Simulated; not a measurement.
# Cu2Si2Sr, PBE0: a self-consistent calculation at fixed positions

Program: an electronic-structure code (development build), plane waves with its own PAW datasets. The cell is strained, with displaced atoms. It was generated, and needn't be a real material.

## Input

Lengths are in Å, energies in eV and positions fractional. Keys for the starting density, mixing and convergence are left out.

```yaml
crystal:
  lattice:
    - [-0.005131, 4.066748, 0.020777]
    - [4.181508, -0.005131, -6.0e-05]
    - [2.08826, 2.006073, -4.930814]
  atoms:
    - { symbol: Cu, position: [0.713365, 0.282119, 0.486454], spin: 1.0 }
    - { symbol: Cu, position: [0.298055, 0.792994, 0.471235], spin: 1.0 }
    - { symbol: Si, position: [0.447368, 0.369489, 0.239062] }
    - { symbol: Si, position: [0.588234, 0.648987, 0.723238] }
    - { symbol: Sr, position: [0.028752, 0.040913, 0.008103] }
kpoints:
  mp_grid: { grid: [3, 3, 2], shift: [0, 0, 0] }
magnetization:
  spin_polarized: true
scf:
  occupations: { method: cold, width: 0.0102 }
hamiltonian:
  pseudopotentials: { kind: paw }
  xc: pbe0
basis:
  ecutwfc: 420
```

## Result

The hybrid ran on the mesh above. Its free energy and density were then corrected to a 5×5×4 mesh, by adding the change that a PBE run showed between the two meshes.

- Free energy: -18068.1463 eV per cell, -3613.6293 eV per atom (its zero depends on the PAW datasets)
- Valence electrons: 56
- k-points at the start of the run: 10
- Spin: collinear, with every site's spin moment under 0.01 μB

Electrons near each atom are the smooth valence density's integral over a sphere (radii in Å: Cu 1.40, Si 1.40, Sr 1.40). The spheres may overlap, only waves up to 11 Å⁻¹ are summed, and the values aren't ionic charges.

| Atom | Electrons |
|---|---|
| Cu 1 | 19.05 |
| Cu 2 | 19.01 |
| Si 3 | 3.85 |
| Si 4 | 3.64 |
| Sr 5 | 8.19 |

Long-wave Fourier components of the smooth valence density, as its integral over the cell times exp(-iG·r), in electrons:

| h k l | d, Å | Re | Im |
|---|---|---|---|
| 0 0 1 | 4.941 | -26.9 | -4.93 |
| 0 1 1 | 3.851 | 3.39 | -2.04 |
| 0 1 0 | 3.851 | 4.49 | -1.66 |
| 1 0 0 | 3.774 | -5.84 | -0.41 |
| 1 0 1 | 3.747 | 11.3 | -0.68 |
| 1 -1 0 | 2.919 | -21.3 | -5.38 |
| 1 1 1 | 2.912 | -21.9 | 1.72 |
| 0 1 2 | 2.588 | 2.78 | -1.18 |
| 0 1 -1 | 2.587 | 2.64 | -0.13 |
| 1 0 -1 | 2.572 | 12.5 | -2.04 |
| 1 0 2 | 2.547 | 0.13 | -1.97 |
| 1 -1 -1 | 2.521 | 29.6 | 2.12 |
| 1 1 0 | 2.517 | 28.1 | -8.41 |
| 1 -1 1 | 2.505 | 27.7 | 8.61 |

This state isn't known to be the ground state.
